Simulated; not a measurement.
# SiN, PBE: a self-consistent calculation at fixed positions

Program: an electronic-structure code (development build), plane waves with its own PAW datasets. The cell is a known structure type with other elements put in, then strained and with its atoms displaced. It was generated, and needn't be a real material.

## Input

Lengths are in Å, energies in eV and positions fractional. Keys for the starting density, mixing and convergence are left out.

```yaml
crystal:
  lattice:
    - [2.987349, -0.014644, -0.031645]
    - [-0.014644, 2.980714, 0.015683]
    - [-0.031645, 0.015683, 2.961384]
  atoms:
    - { symbol: Si, position: [0.021762, 0.025272, 0.02625] }
    - { symbol: "N", position: [0.468054, 0.472564, 0.485629] }
kpoints:
  mp_grid: { grid: [6, 6, 6], shift: [0.5, 0.0, 0.5] }
magnetization:
  spin_polarized: false
scf:
  occupations: { method: fermi_dirac }
  lower_state_search: "off"
hamiltonian:
  pseudopotentials: { kind: paw }
  xc: pbe
basis:
  ecutwfc: 420
```

## Result

- Free energy: -1016.5663 eV per cell, -508.2831 eV per atom (its zero depends on the PAW datasets)
- Energy extrapolated to zero smearing: -1016.5491 eV per cell
- Valence electrons: 9
- k-points at the start of the run: 108
- Spin: not polarised

Electrons near each atom are the smooth valence density's integral over a sphere (radii in Å: Si 1.40, N 1.02). The spheres may overlap, only waves up to 11 Å⁻¹ are summed, and the values aren't ionic charges.

| Atom | Electrons |
|---|---|
| Si 1 | 2.77 |
| N 2 | 4.44 |

Long-wave Fourier components of the smooth valence density, as its integral over the cell times exp(-iG·r), in electrons:

| h k l | d, Å | Re | Im |
|---|---|---|---|
| 1 0 0 | 2.987 | -2.36 | -0.78 |
| 0 1 0 | 2.981 | -2.39 | -0.71 |
| 0 0 1 | 2.961 | -2.42 | -0.44 |
| 1 0 -1 | 2.125 | 2.28 | 0.24 |
| 1 -1 0 | 2.120 | 2.29 | 0.06 |
| 0 1 1 | 2.111 | 2.17 | 0.54 |
| 1 1 0 | 2.100 | 2.06 | 0.77 |
| 0 1 -1 | 2.090 | 2.20 | 0.17 |
| 1 0 1 | 2.081 | 2.07 | 0.59 |
| 1 -1 -1 | 1.742 | -1.51 | 0.06 |
| 1 1 -1 | 1.719 | -1.43 | -0.35 |
| 1 1 1 | 1.707 | -1.31 | -0.50 |
| 1 -1 1 | 1.706 | -1.45 | -0.13 |
| 2 0 0 | 1.493 | 0.72 | 0.39 |

This state isn't known to be the ground state.
